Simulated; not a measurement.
# Dy2Zn2In2, r2SCAN +U: a self-consistent calculation at fixed positions

Program: an electronic-structure code (development build), plane waves with its own PAW datasets. The cell is a known structure type with other elements put in, at an estimated volume. It was generated, and needn't be a real material.

## Input

Lengths are in Å, energies in eV and positions fractional. Keys for the starting density, mixing and convergence are left out.

```yaml
crystal:
  lattice:
    - [4.35580759, 0.0, 0.0]
    - [-2.17790329, 3.77224431, 0.0]
    - [0.0, 0.0, 10.07400431]
  symmetry: { detect: false, time_reversal: true }
  atoms:
    - { symbol: Dy, position: [0.0, 0.0, 0.0] }
    - { symbol: Dy, position: [0.0, 0.0, 0.5] }
    - { symbol: Zn, position: [0.3333, 0.6667, 0.75] }
    - { symbol: Zn, position: [0.6666, 0.3333, 0.25] }
    - { symbol: In, position: [0.3333, 0.6667, 0.25] }
    - { symbol: In, position: [0.6666, 0.3333, 0.75] }
kpoints:
  mp_grid: { grid: [5, 5, 2], shift: [0.0, 0.0, 0.0] }
magnetization:
  spin_polarized: false
scf:
  occupations: { method: fermi_dirac, width: 0.0243 }
hamiltonian:
  pseudopotentials: { kind: paw }
  xc: r2scan
  hubbard:
    projectors: all-electron-ortho-atomic
    sites: [{ species: Dy, l: f, u_eff: 4.65 }]
basis:
  ecutwfc: 500
```

## Result

- Free energy: -39101.4230 eV per cell, -6516.9038 eV per atom (its zero depends on the PAW datasets)
- Energy extrapolated to zero smearing: -39101.4221 eV per cell
- Valence electrons: 90
- k-points at the start of the run: 26
- Spin: not polarised

Electrons near each atom are the smooth valence density's integral over a sphere (radii in Å: Dy 1.40, Zn 1.40, In 1.40). The spheres may overlap, only waves up to 11 Å⁻¹ are summed, and the values aren't ionic charges.

| Atom | Electrons |
|---|---|
| Dy 1 | 17.81 |
| Dy 2 | 17.81 |
| Zn 3 | 11.39 |
| Zn 4 | 11.39 |
| In 5 | 11.68 |
| In 6 | 11.68 |

Eigenvalues of the Hubbard occupation matrices (for one spin):

- Dy 1 4f: 0.00 0.00 0.97 0.98 1.00 1.00 1.00
- Dy 2 4f: 0.00 0.00 0.97 0.98 1.00 1.00 1.00

Long-wave Fourier components of the smooth valence density, as its integral over the cell times exp(-iG·r), in electrons:

| h k l | d, Å | Re | Im |
|---|---|---|---|
| 0 0 2 | 5.037 | -8.97 | 0.00 |
| 0 1 0 | 3.772 | 10.7 | 0.00 |
| 1 0 0 | 3.772 | 10.6 | -0.01 |
| 1 -1 0 | 3.772 | 10.6 | -0.01 |
| 0 1 1 | 3.533 | -0.90 | 0.00 |
| 0 1 -1 | 3.533 | 0.90 | 0.00 |
| 1 0 1 | 3.533 | 0.91 | 0.00 |
| 1 0 -1 | 3.533 | -0.90 | 0.00 |
| 1 -1 1 | 3.533 | -0.90 | 0.00 |
| 1 -1 -1 | 3.533 | 0.90 | 0.00 |
| 0 1 2 | 3.019 | 41.7 | 0.00 |
| 0 1 -2 | 3.019 | 41.7 | 0.00 |
| 1 0 2 | 3.019 | 41.7 | 0.01 |
| 1 0 -2 | 3.019 | 41.7 | 0.01 |

A later search on this cell and these settings reached a lower state, so the state above isn't the ground state.
